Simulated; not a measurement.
# Si2Ca4Ir4, PBE: a self-consistent calculation at fixed positions

Program: an electronic-structure code (development build), plane waves with its own PAW datasets. The cell is strained, with displaced atoms. It was generated, and needn't be a real material.

## Input

Lengths are in Å, energies in eV and positions fractional. Keys for the starting density, mixing and convergence are left out.

```yaml
crystal:
  lattice:
    - [4.840984, 2.9057, 0.000353]
    - [4.849034, -2.919045, -0.001982]
    - [1.300239, -0.004669, -7.200712]
  atoms:
    - { symbol: Si, position: [0.556256, 0.433961, 0.75141] }
    - { symbol: Si, position: [0.427622, 0.574984, 0.249241] }
    - { symbol: Ca, position: [0.718093, 0.989792, 0.146612] }
    - { symbol: Ca, position: [0.021965, 0.276576, 0.354557] }
    - { symbol: Ca, position: [0.290064, 0.022066, 0.852698] }
    - { symbol: Ca, position: [0.979899, 0.733418, 0.640723] }
    - { symbol: Ir, position: [0.784036, 0.474738, 0.99076] }
    - { symbol: Ir, position: [0.512852, 0.225579, 0.507206] }
    - { symbol: Ir, position: [0.227704, 0.514867, 0.986839] }
    - { symbol: Ir, position: [0.503287, 0.771643, 0.497107] }
kpoints:
  mp_grid: { grid: [4, 4, 3], shift: [0.5, 0.0, 0.0] }
magnetization:
  spin_polarized: false
scf:
  occupations: { method: methfessel_paxton, width: 0.013 }
  lower_state_search: "off"
hamiltonian:
  pseudopotentials: { kind: paw }
  xc: pbe
basis:
  ecutwfc: 420
```

## Result

- Free energy: -56287.1994 eV per cell, -5628.7199 eV per atom (its zero depends on the PAW datasets)
- Energy extrapolated to zero smearing: -56287.1993 eV per cell
- Valence electrons: 116
- k-points at the start of the run: 24
- Spin: not polarised

Electrons near each atom are the smooth valence density's integral over a sphere (radii in Å: Si 1.40, Ca 1.40, Ir 1.40). The spheres may overlap, only waves up to 11 Å⁻¹ are summed, and the values aren't ionic charges.

| Atom | Electrons |
|---|---|
| Si 1 | 4.02 |
| Si 2 | 3.64 |
| Ca 3 | 8.56 |
| Ca 4 | 8.55 |
| Ca 5 | 8.59 |
| Ca 6 | 8.59 |
| Ir 7 | 16.09 |
| Ir 8 | 16.14 |
| Ir 9 | 16.16 |
| Ir 10 | 16.12 |

Long-wave Fourier components of the smooth valence density, as its integral over the cell times exp(-iG·r), in electrons:

| h k l | d, Å | Re | Im |
|---|---|---|---|
| 0 0 1 | 7.200 | -0.35 | 2.47 |
| 0 1 0 | 4.976 | -15.0 | -1.26 |
| 1 0 0 | 4.965 | -15.7 | 1.00 |
| 1 1 0 | 4.768 | -8.58 | 0.70 |
| 1 1 1 | 4.347 | -0.05 | -0.55 |
| 0 1 1 | 4.286 | -27.1 | -2.92 |
| 1 0 1 | 4.275 | 28.1 | -1.92 |
| 0 1 -1 | 3.926 | -11.6 | 0.04 |
| 1 0 -1 | 3.922 | 10.7 | -0.80 |
| 1 1 -1 | 3.685 | 2.39 | 0.14 |
| 0 0 2 | 3.600 | 36.7 | 2.58 |
| 1 1 2 | 3.156 | 18.5 | -0.96 |
| 0 1 2 | 3.056 | -6.70 | -3.57 |
| 1 0 2 | 3.051 | -3.57 | 1.82 |

This state isn't known to be the ground state.
